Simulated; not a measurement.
# CuTmSn, PBEsol: a self-consistent calculation at fixed positions

Program: an electronic-structure code (development build), plane waves with its own PAW datasets. The cell is a known structure type with other elements put in, at an estimated volume. It was generated, and needn't be a real material.

## Input

Lengths are in Å, energies in eV and positions fractional. Keys for the starting density, mixing and convergence are left out.

```yaml
crystal:
  lattice:
    - [0.0, 3.22773762, 3.22773762]
    - [3.22773762, 0.0, 3.22773762]
    - [3.22773762, 3.22773762, 0.0]
  atoms:
    - { symbol: Cu, position: [0.25, 0.25, 0.25] }
    - { symbol: Tm, position: [0.5, 0.5, 0.5] }
    - { symbol: Sn, position: [0.0, 0.0, 0.0] }
kpoints:
  mp_grid: { grid: [5, 5, 5], shift: [0.0, 0.0, 0.0] }
magnetization:
  spin_polarized: false
scf:
  occupations: { method: fermi_dirac }
  lower_state_search: "off"
hamiltonian:
  pseudopotentials: { kind: paw }
  xc: pbesol
basis:
  ecutwfc: 420
```

## Result

- Free energy: -25335.3505 eV per cell, -8445.1168 eV per atom (its zero depends on the PAW datasets)
- Energy extrapolated to zero smearing: -25335.1442 eV per cell
- Valence electrons: 56
- k-points at the start of the run: 10
- Spin: not polarised

Electrons near each atom are the smooth valence density's integral over a sphere (radii in Å: Cu 1.40, Tm 1.40, Sn 1.40). The spheres may overlap, only waves up to 11 Å⁻¹ are summed, and the values aren't ionic charges.

| Atom | Electrons |
|---|---|
| Cu 1 | 18.58 |
| Tm 2 | 20.86 |
| Sn 3 | 12.38 |

Long-wave Fourier components of the smooth valence density, as the integral over the cell of the density times exp(-iG·r), in electrons:

| h k l | d, Å | Re | Im |
|---|---|---|---|
| 0 1 0 | 3.727 | -7.93 | -15.9 |
| 1 0 0 | 3.727 | -7.93 | -15.9 |
| 0 0 1 | 3.727 | -7.93 | -15.9 |
| 1 1 1 | 3.727 | -7.93 | 15.9 |
| 0 1 1 | 3.228 | 10.0 | 0.00 |
| 1 0 1 | 3.228 | 10.0 | 0.00 |
| 1 1 0 | 3.228 | 10.0 | 0.00 |
| 1 -1 0 | 2.282 | 31.7 | 0.00 |
| 0 1 -1 | 2.282 | 31.7 | 0.00 |
| 1 0 -1 | 2.282 | 31.7 | 0.00 |
| 1 1 2 | 2.282 | 31.7 | 0.00 |
| 1 2 1 | 2.282 | 31.7 | 0.00 |
| 2 1 1 | 2.282 | 31.7 | 0.00 |
| 0 2 1 | 1.946 | -6.35 | 11.0 |

This state isn't known to be the ground state. Spin polarisation was switched off, and a magnetic state may lie much lower.
